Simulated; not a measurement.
# As4Th2, r2SCAN: a self-consistent calculation at fixed positions

Program: an electronic-structure code (development build), plane waves with its own PAW datasets. The cell matches entry 9008345 of the Crystallography Open Database, at 0.979 times its volume per atom.

## Input

Lengths are in Å, energies in eV and positions fractional. Keys for the starting density, mixing and convergence are left out.

```yaml
crystal:
  lattice:
    - [4.057323, 0.0, 0.0]
    - [0.0, 4.057323, 0.0]
    - [0.0, 0.0, 8.514817]
  atoms:
    - { symbol: As, position: [0.0, 0.0, 0.0] }
    - { symbol: As, position: [0.5, 0.5, 0.0] }
    - { symbol: As, position: [0.5, 0.0, 0.64] }
    - { symbol: As, position: [0.0, 0.5, 0.36] }
    - { symbol: Th, position: [0.5, 0.0, 0.28] }
    - { symbol: Th, position: [0.0, 0.5, 0.72] }
kpoints:
  mp_grid: { grid: [5, 5, 2], shift: [0.5, 0.5, 0.0] }
magnetization:
  spin_polarized: false
scf:
  occupations: { method: fermi_dirac }
  lower_state_search: "off"
hamiltonian:
  pseudopotentials: { kind: paw }
  xc: r2scan
basis:
  ecutwfc: 500
```

## Result

- Free energy: -45954.6855 eV per cell, -7659.1142 eV per atom (its zero depends on the PAW datasets)
- Energy extrapolated to zero smearing: -45954.6605 eV per cell
- Valence electrons: 84
- k-points at the start of the run: 12
- Spin: not polarised

Electrons near each atom are the smooth valence density's integral over a sphere (radii in Å: As 1.40, Th 1.40). The spheres may overlap, only waves up to 11 Å⁻¹ are summed, and the values aren't ionic charges.

| Atom | Electrons |
|---|---|
| As 1 | 14.03 |
| As 2 | 14.03 |
| As 3 | 14.33 |
| As 4 | 14.33 |
| Th 5 | 8.54 |
| Th 6 | 8.54 |

Long-wave Fourier components of the smooth valence density, as its integral over the cell times exp(-iG·r), in electrons:

| h k l | d, Å | Re | Im |
|---|---|---|---|
| 0 0 1 | 8.515 | 6.35 | 0.00 |
| 0 0 2 | 4.257 | 7.37 | 0.00 |
| 0 1 1 | 3.663 | 0.00 | 7.07 |
| 0 1 -1 | 3.663 | 0.00 | -7.07 |
| 1 0 1 | 3.663 | 0.00 | -7.07 |
| 1 0 -1 | 3.663 | 0.00 | 7.07 |
| 0 1 2 | 2.937 | 0.00 | -17.0 |
| 0 1 -2 | 2.937 | 0.00 | 17.0 |
| 1 0 2 | 2.937 | 0.00 | 17.0 |
| 1 0 -2 | 2.937 | 0.00 | -17.0 |
| 1 1 0 | 2.869 | -6.93 | 0.00 |
| 1 -1 0 | 2.869 | -6.93 | 0.00 |
| 0 0 3 | 2.838 | 39.8 | 0.00 |
| 1 1 1 | 2.719 | 32.0 | 0.00 |

This state isn't known to be the ground state.
